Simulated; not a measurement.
# Cu3Zn2Sn2S8, revPBE: a self-consistent calculation at fixed positions

Program: an electronic-structure code (development build), plane waves with its own PAW datasets. The cell is a crystal's, with a point defect. It was generated, and needn't be a real material.

## Input

Lengths are in Å, energies in eV and positions fractional. Keys for the starting density, mixing and convergence are left out.

```yaml
crystal:
  lattice:
    - [-3.02479, 2.854721, 5.538173]
    - [5.339312, -0.152409, -0.279413]
    - [2.719973, 7.840455, -5.328364]
  atoms:
    - { symbol: Cu, position: [0.480175, 0.970934, 0.495414] }
    - { symbol: Cu, position: [0.099898, 0.245547, 0.617849] }
    - { symbol: Cu, position: [0.636481, 0.26525, 0.108293] }
    - { symbol: Zn, position: [0.365515, 0.755677, 0.853376] }
    - { symbol: Zn, position: [0.877726, 0.711914, 0.359168] }
    - { symbol: Sn, position: [0.201672, 0.462833, 0.263674] }
    - { symbol: Sn, position: [0.770336, 0.521484, 0.752776] }
    - { symbol: S, position: [0.317322, 0.891891, 0.071263] }
    - { symbol: S, position: [0.810715, 0.876981, 0.555688] }
    - { symbol: S, position: [0.427744, 0.115536, 0.691524] }
    - { symbol: S, position: [0.939894, 0.136871, 0.168568] }
    - { symbol: S, position: [0.055885, 0.379412, 0.796164] }
    - { symbol: S, position: [0.559987, 0.373411, 0.316528] }
    - { symbol: S, position: [0.159167, 0.602477, 0.426641] }
    - { symbol: S, position: [0.679782, 0.621786, 0.942538] }
kpoints:
  mp_grid: { grid: [3, 4, 2], shift: [0.5, 0.5, 0.0] }
magnetization:
  spin_polarized: true
scf:
  occupations: { method: fermi_dirac }
hamiltonian:
  pseudopotentials: { kind: paw }
  xc: revpbe
basis:
  ecutwfc: 420
```

## Result

- Free energy: -45831.1751 eV per cell, -3055.4117 eV per atom (its zero depends on the PAW datasets)
- Energy extrapolated to zero smearing: -45831.0791 eV per cell
- Valence electrons: 157
- k-points at the start of the run: 12
- Spin: collinear, with every site's spin moment under 0.01 μB

Electrons near each atom are the smooth valence density's integral over a sphere (radii in Å: Cu 1.40, Zn 1.40, Sn 1.40, S 1.32). The spheres may overlap, only waves up to 11 Å⁻¹ are summed, and the values aren't ionic charges.

| Atom | Electrons |
|---|---|
| Cu 1 | 18.61 |
| Cu 2 | 18.95 |
| Cu 3 | 18.89 |
| Zn 4 | 11.66 |
| Zn 5 | 11.64 |
| Sn 6 | 12.91 |
| Sn 7 | 12.54 |
| S 8 | 5.40 |
| S 9 | 5.61 |
| S 10 | 5.60 |
| S 11 | 5.65 |
| S 12 | 5.53 |
| S 13 | 5.51 |
| S 14 | 5.89 |
| S 15 | 5.51 |

Long-wave Fourier components of the smooth valence density, as its integral over the cell times exp(-iG·r), in electrons:

| h k l | d, Å | Re | Im |
|---|---|---|---|
| 0 0 1 | 9.414 | -18.7 | 0.19 |
| 1 0 0 | 6.007 | -8.55 | 0.80 |
| 1 0 -1 | 5.322 | -16.7 | 7.54 |
| 1 -1 -1 | 4.960 | -0.22 | -17.7 |
| 1 -1 0 | 4.857 | -22.0 | -0.44 |
| 1 0 1 | 4.840 | -6.55 | 15.2 |
| 0 0 2 | 4.707 | -4.25 | -11.4 |
| 0 1 0 | 4.569 | -7.61 | -12.5 |
| 0 1 1 | 4.479 | -17.9 | -0.51 |
| 1 -1 -2 | 4.034 | -17.0 | 2.16 |
| 1 0 -2 | 3.908 | -24.2 | 4.58 |
| 1 -1 1 | 3.871 | -14.7 | -6.19 |
| 0 1 -1 | 3.820 | -11.1 | -6.25 |
| 0 1 2 | 3.668 | -14.6 | -8.45 |

This state isn't known to be the ground state.
